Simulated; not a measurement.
# Ge8Tl8La4, r2SCAN: a self-consistent calculation at fixed positions

Program: an electronic-structure code (development build), plane waves with its own PAW datasets. The cell is a crystal's, with a point defect. It was generated, and needn't be a real material.

## Input

Lengths are in Å, energies in eV and positions fractional. Keys for the starting density, mixing and convergence are left out.

```yaml
crystal:
  lattice:
    - [7.141447, 4.170701, 0.021706]
    - [-4.693805, 8.225079, -0.003472]
    - [0.01913, 0.007772, 7.757208]
  atoms:
    - { symbol: Ge, position: [0.135676, 0.261765, 0.275277] }
    - { symbol: Ge, position: [0.167058, 0.737948, 0.223754] }
    - { symbol: Ge, position: [0.654773, 0.981743, 0.286239] }
    - { symbol: Ge, position: [0.659414, 0.504453, 0.28427] }
    - { symbol: Ge, position: [0.354883, 0.513502, 0.738133] }
    - { symbol: Ge, position: [0.316262, 0.010069, 0.740317] }
    - { symbol: Tl, position: [0.837144, 0.260574, 0.749675] }
    - { symbol: Ge, position: [0.819561, 0.756431, 0.705692] }
    - { symbol: Tl, position: [0.191637, 0.251456, 0.657316] }
    - { symbol: Tl, position: [0.170221, 0.738095, 0.621708] }
    - { symbol: Tl, position: [0.66878, 0.00305, 0.606644] }
    - { symbol: Tl, position: [0.648782, 0.499923, 0.630831] }
    - { symbol: Tl, position: [0.33572, 0.471742, 0.35724] }
    - { symbol: Tl, position: [0.328102, 0.002196, 0.356044] }
    - { symbol: Tl, position: [0.815539, 0.256541, 0.337491] }
    - { symbol: Ge, position: [0.835899, 0.768812, 0.424752] }
    - { symbol: La, position: [0.983225, 0.003101, 0.965123] }
    - { symbol: La, position: [0.966968, 0.506962, 0.019323] }
    - { symbol: La, position: [0.479859, 0.734525, 0.979608] }
    - { symbol: La, position: [0.480349, 0.27359, 0.971839] }
kpoints:
  mp_grid: { grid: [2, 2, 3], shift: [0.5, 0.5, 0.5] }
magnetization:
  spin_polarized: false
scf:
  occupations: { method: gaussian, width: 0.0224 }
  lower_state_search: "off"
hamiltonian:
  pseudopotentials: { kind: paw }
  xc: r2scan
basis:
  ecutwfc: 500
```

## Result

- Free energy: -151150.4793 eV per cell, -7557.5240 eV per atom (its zero depends on the PAW datasets)
- Energy extrapolated to zero smearing: -151150.4790 eV per cell
- Valence electrons: 260
- k-points at the start of the run: 6
- Spin: not polarised

Electrons near each atom are the smooth valence density's integral over a sphere (radii in Å: Ge 1.40, Tl 1.40, La 1.40). The spheres may overlap, only waves up to 11 Å⁻¹ are summed, and the values aren't ionic charges.

| Atom | Electrons |
|---|---|
| Ge 1 | 12.86 |
| Ge 2 | 12.76 |
| Ge 3 | 12.92 |
| Ge 4 | 12.91 |
| Ge 5 | 13.03 |
| Ge 6 | 12.89 |
| Tl 7 | 11.45 |
| Ge 8 | 13.13 |
| Tl 9 | 11.38 |
| Tl 10 | 11.30 |
| Tl 11 | 11.42 |
| Tl 12 | 11.44 |
| Tl 13 | 11.35 |
| Tl 14 | 11.28 |
| Tl 15 | 11.36 |
| Ge 16 | 12.92 |
| La 17 | 8.08 |
| La 18 | 8.09 |
| La 19 | 8.08 |
| La 20 | 8.09 |

Long-wave Fourier components of the smooth valence density, as its integral over the cell times exp(-iG·r), in electrons:

| h k l | d, Å | Re | Im |
|---|---|---|---|
| 0 1 0 | 9.470 | -4.44 | 2.42 |
| 1 0 0 | 8.270 | -4.04 | 0.72 |
| 0 0 1 | 7.757 | -39.3 | 2.06 |
| 1 1 0 | 6.260 | 0.08 | 1.83 |
| 1 -1 0 | 6.198 | 9.82 | 0.00 |
| 0 1 -1 | 6.003 | -1.13 | -7.20 |
| 0 1 1 | 5.999 | -6.52 | -3.38 |
| 1 0 1 | 5.673 | 6.37 | -13.9 |
| 1 0 -1 | 5.643 | 0.03 | -6.11 |
| 1 1 1 | 4.880 | 10.8 | -6.05 |
| 1 1 -1 | 4.863 | 11.5 | -9.14 |
| 1 -1 1 | 4.853 | -4.57 | 13.1 |
| 1 -1 -1 | 4.832 | -14.4 | -11.0 |
| 0 2 0 | 4.735 | -0.01 | 5.61 |

This state isn't known to be the ground state.
